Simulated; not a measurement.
# Bi4MnS7, r2SCAN: a self-consistent calculation at fixed positions

Program: an electronic-structure code (development build), plane waves with its own PAW datasets. The cell is strained, with displaced atoms. It was generated, and needn't be a real material.

## Input

Lengths are in Å, energies in eV and positions fractional. Keys for the starting density, mixing and convergence are left out.

```yaml
crystal:
  lattice:
    - [-0.002974, 3.918877, 0.006713]
    - [6.353146, -1.964276, 0.008548]
    - [2.942484, -0.021603, -11.231285]
  atoms:
    - { symbol: Bi, position: [0.106902, 0.230027, 0.073867] }
    - { symbol: Bi, position: [0.8953, 0.756869, 0.919797] }
    - { symbol: Bi, position: [0.318282, 0.63496, 0.33938] }
    - { symbol: Bi, position: [0.682911, 0.353112, 0.660873] }
    - { symbol: Mn, position: [0.008308, 0.008002, 0.501835] }
    - { symbol: S, position: [0.961599, 0.935449, 0.306237] }
    - { symbol: S, position: [0.02535, 0.060941, 0.70014] }
    - { symbol: S, position: [0.259877, 0.509547, 0.854181] }
    - { symbol: S, position: [0.75082, 0.490654, 0.143744] }
    - { symbol: S, position: [0.352924, 0.70117, 0.546501] }
    - { symbol: S, position: [0.644395, 0.297642, 0.456176] }
    - { symbol: S, position: [0.502365, 0.002877, 0.001043] }
kpoints:
  mp_grid: { grid: [5, 3, 2], shift: [0.0, 0.0, 0.5] }
magnetization:
  spin_polarized: false
scf:
  occupations: { method: fermi_dirac, width: 0.0105 }
  lower_state_search: "off"
hamiltonian:
  pseudopotentials: { kind: paw }
  xc: r2scan
basis:
  ecutwfc: 500
```

## Result

- Free energy: -59891.6634 eV per cell, -4990.9719 eV per atom (its zero depends on the PAW datasets)
- Energy extrapolated to zero smearing: -59891.6586 eV per cell
- Valence electrons: 117
- k-points at the start of the run: 15
- Spin: not polarised

Electrons near each atom are the smooth valence density's integral over a sphere (radii in Å: Bi 1.40, Mn 1.40, S 1.32). The spheres may overlap, only waves up to 11 Å⁻¹ are summed, and the values aren't ionic charges.

| Atom | Electrons |
|---|---|
| Bi 1 | 12.68 |
| Bi 2 | 12.68 |
| Bi 3 | 12.67 |
| Bi 4 | 12.71 |
| Mn 5 | 14.14 |
| S 6 | 5.34 |
| S 7 | 5.39 |
| S 8 | 5.31 |
| S 9 | 5.28 |
| S 10 | 5.32 |
| S 11 | 5.37 |
| S 12 | 5.37 |

Long-wave Fourier components of the smooth valence density, as its integral over the cell times exp(-iG·r), in electrons:

| h k l | d, Å | Re | Im |
|---|---|---|---|
| 0 0 1 | 11.237 | -6.47 | 0.83 |
| 0 1 0 | 6.147 | 1.12 | -1.16 |
| 0 1 1 | 6.075 | 0.64 | 0.96 |
| 0 0 2 | 5.618 | 19.4 | 0.28 |
| 0 1 -1 | 4.899 | -9.45 | 0.32 |
| 0 1 2 | 4.791 | -13.9 | -2.51 |
| 0 0 3 | 3.746 | 7.84 | 0.05 |
| 1 -1 0 | 3.734 | 15.2 | -0.11 |
| 1 0 0 | 3.733 | 17.5 | -0.38 |
| 0 1 -2 | 3.708 | 43.2 | 0.07 |
| 1 -1 -1 | 3.631 | -10.1 | -0.28 |
| 0 1 3 | 3.630 | -29.7 | -1.32 |
| 1 0 1 | 3.623 | -7.64 | 0.80 |
| 1 0 -1 | 3.468 | 14.7 | 0.03 |

This state isn't known to be the ground state.
